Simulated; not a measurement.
# S8PrMo6, LDA: a self-consistent calculation at fixed positions

Program: an electronic-structure code (development build), plane waves with its own PAW datasets. The cell is a known structure type with other elements put in, then strained and with its atoms displaced. It was generated, and needn't be a real material.

## Input

Lengths are in Å, energies in eV and positions fractional. Keys for the starting density, mixing and convergence are left out.

```yaml
crystal:
  lattice:
    - [6.715648, 0.008975, 0.016283]
    - [0.044143, 6.638937, 0.092434]
    - [0.051497, 0.126978, 6.511742]
  atoms:
    - { symbol: S, position: [0.390039, 0.100094, 0.733024] }
    - { symbol: S, position: [0.750638, 0.377255, 0.136013] }
    - { symbol: S, position: [0.136269, 0.737443, 0.372633] }
    - { symbol: S, position: [0.628509, 0.867955, 0.25104] }
    - { symbol: S, position: [0.244179, 0.608018, 0.865578] }
    - { symbol: S, position: [0.866905, 0.256847, 0.62562] }
    - { symbol: S, position: [0.230877, 0.238093, 0.256548] }
    - { symbol: S, position: [0.747193, 0.743439, 0.76847] }
    - { symbol: Pr, position: [0.994774, 0.996974, 0.003617] }
    - { symbol: Mo, position: [0.226916, 0.425406, 0.550038] }
    - { symbol: Mo, position: [0.552067, 0.220009, 0.438106] }
    - { symbol: Mo, position: [0.415838, 0.569543, 0.236314] }
    - { symbol: Mo, position: [0.778467, 0.570847, 0.446306] }
    - { symbol: Mo, position: [0.442433, 0.766001, 0.582574] }
    - { symbol: Mo, position: [0.564639, 0.449524, 0.765129] }
kpoints:
  mp_grid: { grid: [3, 3, 3], shift: [0.5, 0.0, 0.5] }
magnetization:
  spin_polarized: false
scf:
  occupations: { method: fermi_dirac }
  lower_state_search: "off"
hamiltonian:
  pseudopotentials: { kind: paw }
  xc: lda
basis:
  ecutwfc: 420
```

## Result

- Free energy: -42778.6539 eV per cell, -2851.9103 eV per atom (its zero depends on the PAW datasets)
- Energy extrapolated to zero smearing: -42778.3339 eV per cell
- Valence electrons: 145
- k-points at the start of the run: 14
- Spin: not polarised

Electrons near each atom are the smooth valence density's integral over a sphere (radii in Å: S 1.32, Pr 1.40, Mo 1.40). The spheres may overlap, only waves up to 11 Å⁻¹ are summed, and the values aren't ionic charges.

| Atom | Electrons |
|---|---|
| S 1 | 5.50 |
| S 2 | 5.37 |
| S 3 | 5.55 |
| S 4 | 5.42 |
| S 5 | 5.47 |
| S 6 | 5.45 |
| S 7 | 5.51 |
| S 8 | 5.59 |
| Pr 9 | 10.30 |
| Mo 10 | 13.07 |
| Mo 11 | 12.94 |
| Mo 12 | 12.92 |
| Mo 13 | 12.92 |
| Mo 14 | 13.07 |
| Mo 15 | 13.03 |

Long-wave Fourier components of the smooth valence density, as its integral over the cell times exp(-iG·r), in electrons:

| h k l | d, Å | Re | Im |
|---|---|---|---|
| 1 0 0 | 6.715 | -30.4 | -1.04 |
| 0 1 0 | 6.636 | -31.1 | 1.84 |
| 0 0 1 | 6.509 | -32.8 | 0.77 |
| 1 1 0 | 4.738 | 16.6 | -0.26 |
| 0 1 1 | 4.726 | 18.8 | 1.08 |
| 1 -1 0 | 4.702 | 14.5 | 2.54 |
| 1 0 1 | 4.698 | 17.9 | -1.43 |
| 1 0 -1 | 4.650 | 18.9 | 4.27 |
| 0 1 -1 | 4.571 | 17.5 | 2.37 |
| 1 1 1 | 3.889 | 19.7 | 0.18 |
| 1 -1 -1 | 3.842 | 11.1 | 0.43 |
| 1 -1 1 | 3.782 | 13.0 | 1.26 |
| 1 1 -1 | 3.776 | 11.2 | -0.68 |
| 2 0 0 | 3.358 | 0.93 | 1.66 |

This state isn't known to be the ground state.
